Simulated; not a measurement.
# Hg4As6I2, PBE with spin-orbit coupling: a self-consistent calculation at fixed positions

Program: an electronic-structure code (development build), plane waves with its own PAW datasets. The cell is a known structure type with other elements put in, at an estimated volume. It was generated, and needn't be a real material.

## Input

Lengths are in Å, energies in eV and positions fractional. Keys for the starting density, mixing and convergence are left out.

```yaml
crystal:
  lattice:
    - [4.228629, 4.809088, 0.0]
    - [4.228629, -4.809088, 0.0]
    - [1.473303, 0.0, -7.834714]
  atoms:
    - { symbol: Hg, position: [0.3895, 0.1007, 0.71] }
    - { symbol: Hg, position: [0.8993, 0.6105, 0.79] }
    - { symbol: Hg, position: [0.6105, 0.8993, 0.29] }
    - { symbol: Hg, position: [0.1007, 0.3895, 0.21] }
    - { symbol: As, position: [0.1715, 0.0771, 0.0307] }
    - { symbol: As, position: [0.9229, 0.8285, 0.4693] }
    - { symbol: As, position: [0.8285, 0.9229, 0.9693] }
    - { symbol: As, position: [0.0771, 0.1715, 0.5307] }
    - { symbol: As, position: [0.7905, 0.2095, 0.75] }
    - { symbol: As, position: [0.2095, 0.7905, 0.25] }
    - { symbol: I, position: [0.3736, 0.6264, 0.75] }
    - { symbol: I, position: [0.6264, 0.3736, 0.25] }
kpoints:
  mp_grid: { grid: [3, 3, 3], shift: [0.0, 0.0, 0.5] }
magnetization:
  noncollinear: true
  spin_orbit: true
scf:
  occupations: { method: fermi_dirac }
hamiltonian:
  pseudopotentials: { kind: paw_fr }
  xc: pbe
basis:
  ecutwfc: 420
```

## Result

- Free energy: -99586.3309 eV per cell, -8298.8609 eV per atom (its zero depends on the PAW datasets)
- Energy extrapolated to zero smearing: -99586.3248 eV per cell
- Valence electrons: 204
- k-points at the start of the run: 10
- Spin: spinor wavefunctions, with every site's spin moment under 0.01 μB

Electrons near each atom are the smooth valence density's integral over a sphere (radii in Å: Hg 1.40, As 1.40, I 1.40). The spheres may overlap, only waves up to 11 Å⁻¹ are summed, and the values aren't ionic charges.

| Atom | Electrons |
|---|---|
| Hg 1 | 18.59 |
| Hg 2 | 18.59 |
| Hg 3 | 18.59 |
| Hg 4 | 18.59 |
| As 5 | 14.10 |
| As 6 | 14.10 |
| As 7 | 14.10 |
| As 8 | 14.10 |
| As 9 | 14.10 |
| As 10 | 14.10 |
| I 11 | 15.07 |
| I 12 | 15.07 |

Long-wave Fourier components of the smooth valence density, as the integral over the cell of the density times exp(-iG·r), in electrons:

| h k l | d, Å | Re | Im |
|---|---|---|---|
| 0 1 0 | 6.289 | 23.7 | 0.00 |
| 1 0 0 | 6.289 | 23.7 | 0.00 |
| 0 1 1 | 5.278 | 2.43 | 0.00 |
| 1 0 1 | 5.278 | -2.43 | 0.00 |
| 1 -1 0 | 4.809 | 3.45 | 0.00 |
| 0 1 -1 | 4.600 | -7.91 | 0.00 |
| 1 0 -1 | 4.600 | 7.91 | 0.00 |
| 1 1 0 | 4.156 | -11.8 | 0.00 |
| 1 -1 1 | 4.099 | 15.7 | 0.00 |
| 1 -1 -1 | 4.099 | -15.7 | 0.00 |
| 0 0 2 | 3.917 | -57.0 | 0.00 |
| 0 1 2 | 3.556 | 9.48 | 0.00 |
| 1 0 2 | 3.556 | 9.48 | 0.00 |
| 1 1 2 | 3.157 | -13.0 | 0.00 |

This state isn't known to be the ground state.
